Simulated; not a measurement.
# Cd2Rh4As8, r2SCAN +U: a self-consistent calculation at fixed positions

Program: an electronic-structure code (development build), plane waves with its own PAW datasets. The cell is a known structure type with other elements put in, at an estimated volume. It was generated, and needn't be a real material.

## Input

Lengths are in Å, energies in eV and positions fractional. Keys for the starting density, mixing and convergence are left out.

```yaml
crystal:
  lattice:
    - [0.0, 5.105043, 5.105043]
    - [5.105043, 0.0, 5.105043]
    - [5.105043, 5.105043, 0.0]
  atoms:
    - { symbol: Cd, position: [0.0, 0.0, 0.0] }
    - { symbol: Cd, position: [0.25, 0.25, 0.25] }
    - { symbol: Rh, position: [0.625, 0.625, 0.625] }
    - { symbol: Rh, position: [0.125, 0.625, 0.625] }
    - { symbol: Rh, position: [0.625, 0.625, 0.125] }
    - { symbol: Rh, position: [0.625, 0.125, 0.625] }
    - { symbol: As, position: [0.3912, 0.3912, 0.3912] }
    - { symbol: As, position: [0.4236, 0.8588, 0.8588] }
    - { symbol: As, position: [0.3912, 0.3912, 0.8264] }
    - { symbol: As, position: [0.8588, 0.4236, 0.8588] }
    - { symbol: As, position: [0.8264, 0.3912, 0.3912] }
    - { symbol: As, position: [0.8588, 0.8588, 0.8588] }
    - { symbol: As, position: [0.3912, 0.8264, 0.3912] }
    - { symbol: As, position: [0.8588, 0.8588, 0.4236] }
kpoints:
  mp_grid: { grid: [3, 3, 3], shift: [0.0, 0.0, 0.0] }
magnetization:
  spin_polarized: false
scf:
  occupations: { method: fermi_dirac, width: 0.0512 }
  lower_state_search: "off"
hamiltonian:
  pseudopotentials: { kind: paw }
  xc: r2scan
  hubbard:
    projectors: all-electron-ortho-atomic
    sites: [{ species: Rh, l: d, u_eff: 1.92 }]
basis:
  ecutwfc: 500
```

## Result

- Free energy: -81110.2350 eV per cell, -5793.5882 eV per atom (its zero depends on the PAW datasets)
- Energy extrapolated to zero smearing: -81110.1903 eV per cell
- Valence electrons: 228
- k-points at the start of the run: 4
- Spin: not polarised

Electrons near each atom are the smooth valence density's integral over a sphere (radii in Å: Cd 1.40, Rh 1.40, As 1.40). The spheres may overlap, only waves up to 11 Å⁻¹ are summed, and the values aren't ionic charges.

| Atom | Electrons |
|---|---|
| Cd 1 | 19.05 |
| Cd 2 | 19.05 |
| Rh 3 | 16.86 |
| Rh 4 | 16.86 |
| Rh 5 | 16.86 |
| Rh 6 | 16.86 |
| As 7 | 14.34 |
| As 8 | 14.34 |
| As 9 | 14.34 |
| As 10 | 14.34 |
| As 11 | 14.34 |
| As 12 | 14.34 |
| As 13 | 14.34 |
| As 14 | 14.34 |

Eigenvalues of the Hubbard occupation matrices (for one spin):

- Rh 3 4d: 0.70 0.70 0.92 0.94 0.94
- Rh 4 4d: 0.70 0.70 0.92 0.94 0.94
- Rh 5 4d: 0.70 0.70 0.92 0.94 0.94
- Rh 6 4d: 0.70 0.70 0.92 0.94 0.94

Long-wave Fourier components of the smooth valence density, as its integral over the cell times exp(-iG·r), in electrons:

| h k l | d, Å | Re | Im |
|---|---|---|---|
| 0 0 1 | 5.895 | -14.8 | 14.8 |
| 0 1 0 | 5.895 | -14.8 | 14.8 |
| 1 0 0 | 5.895 | -14.8 | 14.8 |
| 1 1 1 | 5.895 | -14.8 | -14.8 |
| 0 1 -1 | 3.610 | 33.5 | 0.00 |
| 1 0 -1 | 3.610 | 33.5 | 0.00 |
| 1 1 2 | 3.610 | 33.5 | 0.00 |
| 1 2 1 | 3.610 | 33.5 | 0.00 |
| 1 -1 0 | 3.610 | 33.5 | 0.00 |
| 2 1 1 | 3.610 | 33.5 | 0.00 |
| 0 1 2 | 3.079 | 26.2 | 26.2 |
| 0 2 1 | 3.079 | 26.2 | 26.2 |
| 1 0 2 | 3.079 | 26.2 | 26.2 |
| 1 1 -1 | 3.079 | 26.2 | -26.2 |

This state isn't known to be the ground state.
